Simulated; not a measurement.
# Ni2Sb2, r2SCAN +U: a self-consistent calculation at fixed positions

Program: an electronic-structure code (development build), plane waves with its own PAW datasets. The cell is a known structure type with other elements put in, at an estimated volume. It was generated, and needn't be a real material.

## Input

Lengths are in Å, energies in eV and positions fractional. Keys for the starting density, mixing and convergence are left out.

```yaml
crystal:
  lattice:
    - [5.45793314, 2.72896657, 2.72896657]
    - [2.72896657, 5.45793314, 2.72896657]
    - [2.72896657, 2.72896657, 5.45793314]
  atoms:
    - { symbol: Ni, position: [0.0, 0.0, 0.0], spin: 3.0 }
    - { symbol: Ni, position: [0.5, 0.5, 0.5], spin: 3.0 }
    - { symbol: Sb, position: [0.25, 0.25, 0.25] }
    - { symbol: Sb, position: [0.75, 0.75, 0.75] }
kpoints:
  mp_grid: { grid: [6, 6, 6], shift: [0.5, 0.5, 0.5] }
magnetization:
  spin_polarized: true
scf:
  occupations: { method: fermi_dirac }
hamiltonian:
  pseudopotentials: { kind: paw }
  xc: r2scan
  hubbard:
    projectors: all-electron-ortho-atomic
    sites: [{ species: Ni, l: d, u_eff: 6.5 }]
basis:
  ecutwfc: 500
```

## Result

- Free energy: -24684.2399 eV per cell, -6171.0600 eV per atom (its zero depends on the PAW datasets)
- Energy extrapolated to zero smearing: -24684.2068 eV per cell
- Valence electrons: 66
- k-points at the start of the run: 108 (the crystal's symmetry wasn't imposed)
- Spin: collinear
- Total spin moment of the cell: about 1.7 μB

Electrons near each atom are the smooth valence density's integral over a sphere (radii in Å: Ni 1.38, Sb 1.40). The spheres may overlap, only waves up to 11 Å⁻¹ are summed, and the values aren't ionic charges. The spin moments are the program's own, from other spheres that don't overlap.

| Atom | Electrons | Spin moment, μB |
|---|---|---|
| Ni 1 | 17.47 | 1.00 |
| Ni 2 | 17.47 | 1.00 |
| Sb 3 | 13.09 | -0.07 |
| Sb 4 | 13.09 | -0.07 |

Long-wave Fourier components of the smooth valence density, as its integral over the cell times exp(-iG·r), in electrons:

| h k l | d, Å | Re | Im |
|---|---|---|---|
| 0 0 1 | 3.291 | -0.06 | 0.00 |
| 0 1 0 | 3.291 | 0.06 | 0.00 |
| 2 2 2 | 3.151 | 9.46 | 0.00 |
| 0 1 1 | 3.151 | 9.45 | 0.00 |
| 1 0 1 | 3.151 | 9.45 | 0.00 |
| 1 1 0 | 3.151 | 9.45 | 0.00 |
| 1 2 1 | 2.729 | 42.2 | 0.00 |
| 1 1 2 | 2.729 | 42.2 | 0.00 |
| 2 1 1 | 2.729 | 42.1 | 0.00 |
| 2 1 2 | 2.504 | -0.06 | 0.00 |
| 2 2 1 | 2.504 | 0.06 | 0.00 |
| 2 2 3 | 2.101 | -0.21 | 0.00 |
| 2 3 2 | 2.101 | 0.21 | 0.00 |
| 1 0 -1 | 1.930 | 31.6 | 0.00 |

This state isn't known to be the ground state.
